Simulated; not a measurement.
# N, a composed functional: a self-consistent calculation at fixed positions

Program: an electronic-structure code (development build), plane waves with its own PAW datasets. The system is an isolated atom, molecule or cluster in a periodic box.

## Input

Lengths are in Å, energies in eV and positions fractional. Keys for the starting density, mixing and convergence are left out.

```yaml
crystal:
  lattice:
    - [11.557506, 0.0, 0.0]
    - [0.0, 10.584634, 0.0]
    - [0.0, 0.0, 11.390918]
  atoms:
    - { symbol: "N", position: [0.436249, 0.219297, 0.698445] }
kpoints:
  mp_grid: { grid: [1, 1, 1], shift: [0.0, 0.0, 0.0] }
magnetization:
  spin_polarized: false
scf:
  occupations: { method: fermi_dirac, width: 0.015 }
  lower_state_search: "off"
hamiltonian:
  pseudopotentials: { kind: paw }
  xc: { exchange: slater, correlation: pbe }
basis:
  ecutwfc: 420
```

## Result

- Free energy: -357.7635 eV per cell, -357.7635 eV per atom (its zero depends on the PAW datasets)
- Energy extrapolated to zero smearing: -357.7323 eV per cell
- Valence electrons: 5
- k-points at the start of the run: 1
- Spin: not polarised

Electrons near each atom are the smooth valence density's integral over a sphere (radii in Å: N 1.02). The spheres may overlap, only waves up to 11 Å⁻¹ are summed, and the values aren't ionic charges.

| Atom | Electrons |
|---|---|
| N 1 | 3.97 |

Long-wave Fourier components of the smooth valence density, as its integral over the cell times exp(-iG·r), in electrons:

| h k l | d, Å | Re | Im |
|---|---|---|---|
| 1 0 0 | 11.557 | -4.44 | -1.88 |
| 0 0 1 | 11.391 | -1.53 | 4.57 |
| 0 1 0 | 10.585 | 0.92 | -4.71 |
| 1 0 1 | 8.113 | 3.08 | -3.49 |
| 1 0 -1 | 8.113 | -0.36 | 4.64 |
| 1 1 0 | 7.806 | -2.59 | 3.84 |
| 1 -1 0 | 7.806 | 0.95 | -4.53 |
| 0 1 1 | 7.754 | 4.02 | 2.28 |
| 0 1 -1 | 7.754 | -4.58 | 0.60 |
| 1 1 1 | 6.439 | -2.72 | -3.55 |
| 1 1 -1 | 6.439 | 4.31 | 1.19 |
| 1 -1 1 | 6.439 | 3.85 | 2.26 |
| 1 -1 -1 | 6.439 | -4.44 | 0.52 |
| 2 0 0 | 5.779 | 3.03 | 3.12 |

This state isn't known to be the ground state.
